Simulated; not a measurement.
# Zr4TlSb7, r2SCAN: a self-consistent calculation at fixed positions

Program: an electronic-structure code (development build), plane waves with its own PAW datasets. The cell is a crystal's, with a point defect. It was generated, and needn't be a real material.

## Input

Lengths are in Å, energies in eV and positions fractional. Keys for the starting density, mixing and convergence are left out.

```yaml
crystal:
  lattice:
    - [7.165242, -0.070696, 0.026592]
    - [-0.093835, 9.742868, 0.209151]
    - [0.014424, 0.085472, 3.963507]
  atoms:
    - { symbol: Zr, position: [0.221326, 0.836698, 0.220883] }
    - { symbol: Zr, position: [0.770725, 0.165226, 0.744924] }
    - { symbol: Zr, position: [0.732304, 0.661279, 0.213374] }
    - { symbol: Zr, position: [0.262232, 0.359057, 0.751436] }
    - { symbol: Tl, position: [0.097466, 0.144147, 0.257361] }
    - { symbol: Sb, position: [0.904155, 0.84673, 0.752617] }
    - { symbol: Sb, position: [0.588514, 0.354276, 0.280883] }
    - { symbol: Sb, position: [0.399225, 0.66162, 0.751737] }
    - { symbol: Sb, position: [0.134056, 0.546853, 0.217357] }
    - { symbol: Sb, position: [0.882334, 0.46865, 0.747944] }
    - { symbol: Sb, position: [0.626384, 0.953817, 0.207776] }
    - { symbol: Sb, position: [0.354091, 0.060139, 0.757209] }
kpoints:
  mp_grid: { grid: [3, 2, 5], shift: [0.5, 0.5, 0.5] }
magnetization:
  spin_polarized: false
scf:
  occupations: { method: fermi_dirac }
  lower_state_search: "off"
hamiltonian:
  pseudopotentials: { kind: paw }
  xc: r2scan
basis:
  ecutwfc: 500
```

## Result

- Free energy: -73737.3142 eV per cell, -6144.7762 eV per atom (its zero depends on the PAW datasets)
- Energy extrapolated to zero smearing: -73737.2424 eV per cell
- Valence electrons: 166
- k-points at the start of the run: 15
- Spin: not polarised

Electrons near each atom are the smooth valence density's integral over a sphere (radii in Å: Zr 1.40, Tl 1.40, Sb 1.40). The spheres may overlap, only waves up to 11 Å⁻¹ are summed, and the values aren't ionic charges.

| Atom | Electrons |
|---|---|
| Zr 1 | 10.05 |
| Zr 2 | 9.96 |
| Zr 3 | 10.06 |
| Zr 4 | 10.07 |
| Tl 5 | 11.54 |
| Sb 6 | 13.29 |
| Sb 7 | 13.25 |
| Sb 8 | 13.31 |
| Sb 9 | 13.44 |
| Sb 10 | 13.37 |
| Sb 11 | 13.29 |
| Sb 12 | 13.30 |

Long-wave Fourier components of the smooth valence density, as its integral over the cell times exp(-iG·r), in electrons:

| h k l | d, Å | Re | Im |
|---|---|---|---|
| 0 1 0 | 9.735 | -2.69 | 3.74 |
| 1 0 0 | 7.164 | 0.75 | -1.87 |
| 1 -1 0 | 5.825 | -6.78 | -1.40 |
| 1 1 0 | 5.716 | -7.12 | 3.61 |
| 0 2 0 | 4.867 | 10.6 | -0.48 |
| 1 -2 0 | 4.064 | 14.5 | -1.58 |
| 1 2 0 | 3.990 | -8.40 | -1.15 |
| 0 0 1 | 3.961 | 6.21 | 3.03 |
| 0 1 1 | 3.725 | 5.55 | 6.28 |
| 0 1 -1 | 3.615 | -1.66 | 5.84 |
| 2 0 0 | 3.582 | -16.4 | 0.86 |
| 1 0 1 | 3.478 | 2.23 | 2.53 |
| 1 0 -1 | 3.455 | -1.11 | -4.15 |
| 2 -1 0 | 3.383 | 10.0 | 0.05 |

This state isn't known to be the ground state.
